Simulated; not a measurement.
# Pt2H8Na4, a composed functional: a self-consistent calculation at fixed positions

Program: an electronic-structure code (development build), plane waves with its own PAW datasets. The cell is a known structure type with other elements put in, then strained and with its atoms displaced. It was generated, and needn't be a real material.

## Input

Lengths are in Å, energies in eV and positions fractional. Keys for the starting density, mixing and convergence are left out.

```yaml
crystal:
  lattice:
    - [4.871574, -0.013785, -0.003648]
    - [-0.013785, 4.895892, -0.053316]
    - [-0.005284, -0.077223, 7.118409]
  atoms:
    - { symbol: Pt, position: [0.976918, 0.99408, 0.989163] }
    - { symbol: Pt, position: [0.50709, 0.495706, 0.505664] }
    - { symbol: H, position: [0.188114, 0.196271, 0.997271] }
    - { symbol: H, position: [0.279484, 0.688769, 0.501712] }
    - { symbol: H, position: [0.780644, 0.781213, 0.998432] }
    - { symbol: H, position: [0.705048, 0.297198, 0.498079] }
    - { symbol: H, position: [0.002596, 0.010966, 0.210698] }
    - { symbol: H, position: [0.506415, 0.486753, 0.706637] }
    - { symbol: H, position: [0.50435, 0.501339, 0.316112] }
    - { symbol: H, position: [0.00671, 0.991669, 0.797545] }
    - { symbol: Na, position: [0.008336, 0.500147, 0.252219] }
    - { symbol: Na, position: [0.997425, 0.494971, 0.741668] }
    - { symbol: Na, position: [0.508242, 0.00458, 0.25231] }
    - { symbol: Na, position: [0.481673, 0.982841, 0.755239] }
kpoints:
  mp_grid: { grid: [4, 4, 3], shift: [0.0, 0.5, 0.0] }
magnetization:
  spin_polarized: false
scf:
  occupations: { method: gaussian, width: 0.0991 }
  lower_state_search: "off"
hamiltonian:
  pseudopotentials: { kind: paw }
  xc: { exchange: r2scan, correlation: pbesol }
basis:
  ecutwfc: 500
```

## Result

- Free energy: -31192.8718 eV per cell, -2228.0623 eV per atom (its zero depends on the PAW datasets)
- Energy extrapolated to zero smearing: -31192.8718 eV per cell
- Valence electrons: 80
- k-points at the start of the run: 24
- Spin: not polarised

Electrons near each atom are the smooth valence density's integral over a sphere (radii in Å: Pt 1.40, H 0.66, Na 1.40). The spheres may overlap, only waves up to 11 Å⁻¹ are summed, and the values aren't ionic charges.

| Atom | Electrons |
|---|---|
| Pt 1 | 18.15 |
| Pt 2 | 18.32 |
| H 3 | 0.91 |
| H 4 | 0.87 |
| H 5 | 0.93 |
| H 6 | 0.98 |
| H 7 | 0.77 |
| H 8 | 0.91 |
| H 9 | 1.02 |
| H 10 | 0.98 |
| Na 11 | 8.28 |
| Na 12 | 8.31 |
| Na 13 | 8.27 |
| Na 14 | 8.31 |

Long-wave Fourier components of the smooth valence density, as its integral over the cell times exp(-iG·r), in electrons:

| h k l | d, Å | Re | Im |
|---|---|---|---|
| 0 0 1 | 7.117 | -0.56 | 1.78 |
| 0 1 0 | 4.895 | -0.20 | 0.47 |
| 1 0 0 | 4.872 | 0.00 | 2.12 |
| 0 1 -1 | 4.075 | 30.7 | 0.65 |
| 1 0 -1 | 4.023 | 27.5 | 0.95 |
| 1 0 1 | 4.017 | 28.7 | 1.78 |
| 0 1 1 | 3.993 | 28.7 | 1.34 |
| 0 0 2 | 3.559 | -2.95 | 1.31 |
| 1 -1 0 | 3.463 | -0.21 | 0.92 |
| 1 1 0 | 3.443 | -0.17 | 0.93 |
| 1 -1 1 | 3.131 | 3.61 | 3.29 |
| 1 1 -1 | 3.120 | -5.30 | 0.51 |
| 1 -1 -1 | 3.096 | 2.47 | 0.89 |
| 1 1 1 | 3.080 | -0.36 | 3.10 |

This state isn't known to be the ground state.
